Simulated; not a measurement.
# FeSnRu2, PBEsol with spin-orbit coupling: a self-consistent calculation at fixed positions

Program: an electronic-structure code (development build), plane waves with its own PAW datasets. The cell is strained, with displaced atoms. It was generated, and needn't be a real material.

## Input

Lengths are in Å, energies in eV and positions fractional. Keys for the starting density, mixing and convergence are left out.

```yaml
crystal:
  lattice:
    - [0.008959, 3.169484, 3.154249]
    - [3.17834, 0.002288, 3.16092]
    - [3.167514, 3.165328, 0.013114]
  atoms:
    - { symbol: Fe, position: [0.009008, 0.991711, 0.007102], spin: 4, spin_axis: [0.70735, 0.70686, 0.00293] }
    - { symbol: Sn, position: [0.494323, 0.484405, 0.5266] }
    - { symbol: Ru, position: [0.243048, 0.252947, 0.247667], spin: 2, spin_axis: [0.70735, 0.70686, 0.00293] }
    - { symbol: Ru, position: [0.73271, 0.752932, 0.748251], spin: 2, spin_axis: [0.70735, 0.70686, 0.00293] }
kpoints:
  mp_grid: { grid: [5, 5, 5], shift: [0.5, 0.0, 0.0] }
magnetization:
  noncollinear: true
  spin_orbit: true
scf:
  occupations: { method: fermi_dirac }
hamiltonian:
  pseudopotentials: { kind: paw_fr }
  xc: pbesol
basis:
  ecutwfc: 420
```

## Result

- Free energy: -22036.6032 eV per cell, -5509.1508 eV per atom (its zero depends on the PAW datasets)
- Energy extrapolated to zero smearing: -22036.5604 eV per cell
- Valence electrons: 62
- k-points at the start of the run: 125
- Spin: spinor wavefunctions
- Total spin moment of the cell: about (2.9, 2.9, 0.0) μB

Electrons near each atom are the smooth valence density's integral over a sphere (radii in Å: Fe 1.40, Sn 1.40, Ru 1.40). The spheres may overlap, only waves up to 11 Å⁻¹ are summed, and the values aren't ionic charges. The spin moments are the program's own, under a smooth weight round each atom that overlaps its neighbours', so an atom can show some of a neighbour's spin and they needn't add up to the total.

| Atom | Electrons | Spin moment (x, y, z), μB |
|---|---|---|
| Fe 1 | 15.42 | 2.11, 2.11, 0.01 |
| Sn 2 | 12.56 | 0.01, 0.01, 0.00 |
| Ru 3 | 15.12 | 0.30, 0.30, 0.00 |
| Ru 4 | 15.12 | 0.31, 0.31, 0.00 |

Long-wave Fourier components of the smooth valence density, as the integral over the cell of the density times exp(-iG·r), in electrons:

| h k l | d, Å | Re | Im |
|---|---|---|---|
| 1 1 1 | 3.660 | 3.74 | -0.25 |
| 0 1 0 | 3.657 | 3.08 | -0.27 |
| 1 0 0 | 3.647 | 2.31 | -1.10 |
| 0 0 1 | 3.640 | 3.23 | 1.01 |
| 0 1 1 | 3.168 | -0.07 | -0.39 |
| 1 0 1 | 3.166 | -0.09 | -4.14 |
| 1 1 0 | 3.151 | -0.06 | -0.08 |
| 1 2 1 | 2.241 | 28.9 | 1.13 |
| 1 -1 0 | 2.240 | 28.8 | -0.08 |
| 1 1 2 | 2.239 | 28.7 | -0.92 |
| 2 1 1 | 2.236 | 28.7 | 1.03 |
| 0 1 -1 | 2.231 | 28.5 | 2.03 |
| 1 0 -1 | 2.227 | 28.6 | 1.95 |
| 1 2 2 | 1.913 | 2.81 | 0.15 |

This state isn't known to be the ground state.
